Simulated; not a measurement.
# Nd2Fe2Ge4, a composed functional: a self-consistent calculation at fixed positions

Program: an electronic-structure code (development build), plane waves with its own PAW datasets. The cell is a known structure type with other elements put in, then strained and with its atoms displaced. It was generated, and needn't be a real material.

## Input

Lengths are in Å, energies in eV and positions fractional. Keys for the starting density, mixing and convergence are left out.

```yaml
crystal:
  lattice:
    - [4.047858, 0.002591, 0.004837]
    - [2.01854, -8.430848, 0.021669]
    - [-0.004745, 0.009079, -3.969224]
  atoms:
    - { symbol: Nd, position: [0.166356, 0.805112, 0.784277] }
    - { symbol: Nd, position: [0.946788, 0.214419, 0.290635] }
    - { symbol: Fe, position: [0.756157, 0.51488, 0.737833] }
    - { symbol: Fe, position: [0.306674, 0.504973, 0.323793] }
    - { symbol: Ge, position: [0.476422, 0.050899, 0.821451] }
    - { symbol: Ge, position: [0.644189, 0.951353, 0.268795] }
    - { symbol: Ge, position: [0.282696, 0.36992, 0.869482] }
    - { symbol: Ge, position: [0.842201, 0.641203, 0.26989] }
kpoints:
  mp_grid: { grid: [5, 2, 5], shift: [0.5, 0.5, 0.0] }
magnetization:
  spin_polarized: false
scf:
  occupations: { method: fermi_dirac }
  lower_state_search: "off"
hamiltonian:
  pseudopotentials: { kind: paw }
  xc:
    exchange: { pbe: { weight: 1.0, kappa: 0.83, mu: 0.1517 } }
    correlation: lyp
basis:
  ecutwfc: 420
```

## Result

- Free energy: -40457.1737 eV per cell, -5057.1467 eV per atom (its zero depends on the PAW datasets)
- Energy extrapolated to zero smearing: -40456.6148 eV per cell
- Valence electrons: 116
- k-points at the start of the run: 25
- Spin: not polarised

Electrons near each atom are the smooth valence density's integral over a sphere (radii in Å: Nd 1.40, Fe 1.40, Ge 1.40). The spheres may overlap, only waves up to 11 Å⁻¹ are summed, and the values aren't ionic charges.

| Atom | Electrons |
|---|---|
| Nd 1 | 11.69 |
| Nd 2 | 11.70 |
| Fe 3 | 16.09 |
| Fe 4 | 16.48 |
| Ge 5 | 13.68 |
| Ge 6 | 13.68 |
| Ge 7 | 13.52 |
| Ge 8 | 13.81 |

Long-wave Fourier components of the smooth valence density, as its integral over the cell times exp(-iG·r), in electrons:

| h k l | d, Å | Re | Im |
|---|---|---|---|
| 0 1 0 | 8.432 | -15.7 | 1.91 |
| 0 2 0 | 4.216 | 26.6 | -1.47 |
| 0 0 1 | 3.969 | 2.54 | -2.51 |
| 1 0 0 | 3.937 | -5.34 | 1.58 |
| 1 1 0 | 3.935 | -21.0 | 9.37 |
| 0 1 -1 | 3.598 | 1.57 | -4.95 |
| 0 1 1 | 3.585 | 10.1 | -4.78 |
| 1 -1 0 | 3.287 | -1.84 | 1.62 |
| 1 2 0 | 3.283 | -7.56 | 1.91 |
| 0 2 -1 | 2.897 | 7.39 | 4.23 |
| 0 2 1 | 2.883 | -13.9 | 8.83 |
| 0 3 0 | 2.811 | -3.76 | 3.89 |
| 1 1 -1 | 2.799 | -18.4 | 1.03 |
| 1 0 -1 | 2.797 | -13.9 | 1.23 |

This state isn't known to be the ground state.
